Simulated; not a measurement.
# Lu4Ba3O9, r2SCAN: a self-consistent calculation at fixed positions

Program: an electronic-structure code (development build), plane waves with its own PAW datasets. The cell matches entry 2002320 of the Crystallography Open Database, at 0.972 times its volume per atom.

## Input

Lengths are in Å, energies in eV and positions fractional. Keys for the starting density, mixing and convergence are left out.

```yaml
crystal:
  lattice:
    - [2.98652, 5.172801, 0.0]
    - [-2.98652, 5.172801, 0.0]
    - [0.0, -3.448534, 8.17306]
  atoms:
    - { symbol: Lu, position: [0.4373, 0.4373, 0.3119] }
    - { symbol: Ba, position: [0.0, 0.0, 0.0] }
    - { symbol: Lu, position: [0.868, 0.868, 0.604] }
    - { symbol: Ba, position: [0.1747, 0.1747, 0.5241] }
    - { symbol: Lu, position: [0.7331, 0.7331, 0.1993] }
    - { symbol: Lu, position: [0.3178, 0.3178, 0.9534] }
    - { symbol: Ba, position: [0.5868, 0.5868, 0.7604] }
    - { symbol: O, position: [0.146, 0.032, 0.771] }
    - { symbol: O, position: [0.593, 0.146, 0.771] }
    - { symbol: O, position: [0.032, 0.593, 0.771] }
    - { symbol: O, position: [0.112, 0.592, 0.417] }
    - { symbol: O, position: [0.713, 0.112, 0.417] }
    - { symbol: O, position: [0.592, 0.713, 0.417] }
    - { symbol: O, position: [0.056, 0.476, 0.108] }
    - { symbol: O, position: [0.576, 0.056, 0.108] }
    - { symbol: O, position: [0.476, 0.576, 0.108] }
kpoints:
  mp_grid: { grid: [4, 4, 3], shift: [0.0, 0.0, 0.0] }
magnetization:
  spin_polarized: false
scf:
  occupations: { method: fermi_dirac }
  lower_state_search: "off"
hamiltonian:
  pseudopotentials: { kind: paw }
  xc: r2scan
basis:
  ecutwfc: 500
```

## Result

- Free energy: -82015.5635 eV per cell, -5125.9727 eV per atom (its zero depends on the PAW datasets)
- Energy extrapolated to zero smearing: -82015.5635 eV per cell
- Valence electrons: 184
- k-points at the start of the run: 26
- Spin: not polarised

Electrons near each atom are the smooth valence density's integral over a sphere (radii in Å: Lu 1.40, Ba 1.40, O 0.95). The spheres may overlap, only waves up to 11 Å⁻¹ are summed, and the values aren't ionic charges.

| Atom | Electrons |
|---|---|
| Lu 1 | 23.37 |
| Ba 2 | 7.47 |
| Lu 3 | 23.21 |
| Ba 4 | 7.42 |
| Lu 5 | 23.58 |
| Lu 6 | 23.42 |
| Ba 7 | 7.39 |
| O 8 | 5.73 |
| O 9 | 5.73 |
| O 10 | 5.73 |
| O 11 | 5.75 |
| O 12 | 5.75 |
| O 13 | 5.75 |
| O 14 | 5.83 |
| O 15 | 5.83 |
| O 16 | 5.83 |

Long-wave Fourier components of the smooth valence density, as its integral over the cell times exp(-iG·r), in electrons:

| h k l | d, Å | Re | Im |
|---|---|---|---|
| 0 0 1 | 8.173 | 3.63 | -15.6 |
| 0 1 0 | 5.061 | -15.2 | 9.10 |
| 1 0 0 | 5.061 | -15.2 | 9.10 |
| 1 1 -1 | 5.061 | -15.2 | -9.10 |
| 0 1 -1 | 4.766 | -22.7 | -49.6 |
| 1 0 -1 | 4.766 | -22.7 | -49.6 |
| 1 1 0 | 4.766 | -22.7 | 49.6 |
| 0 0 2 | 4.087 | -7.16 | -4.55 |
| 1 0 1 | 3.953 | -0.90 | 9.02 |
| 0 1 1 | 3.953 | -0.90 | 9.02 |
| 1 1 -2 | 3.953 | -0.90 | -9.02 |
| 0 1 -2 | 3.559 | -18.4 | 1.96 |
| 1 0 -2 | 3.559 | -18.4 | 1.96 |
| 1 1 1 | 3.559 | -18.4 | -1.96 |

This state isn't known to be the ground state.
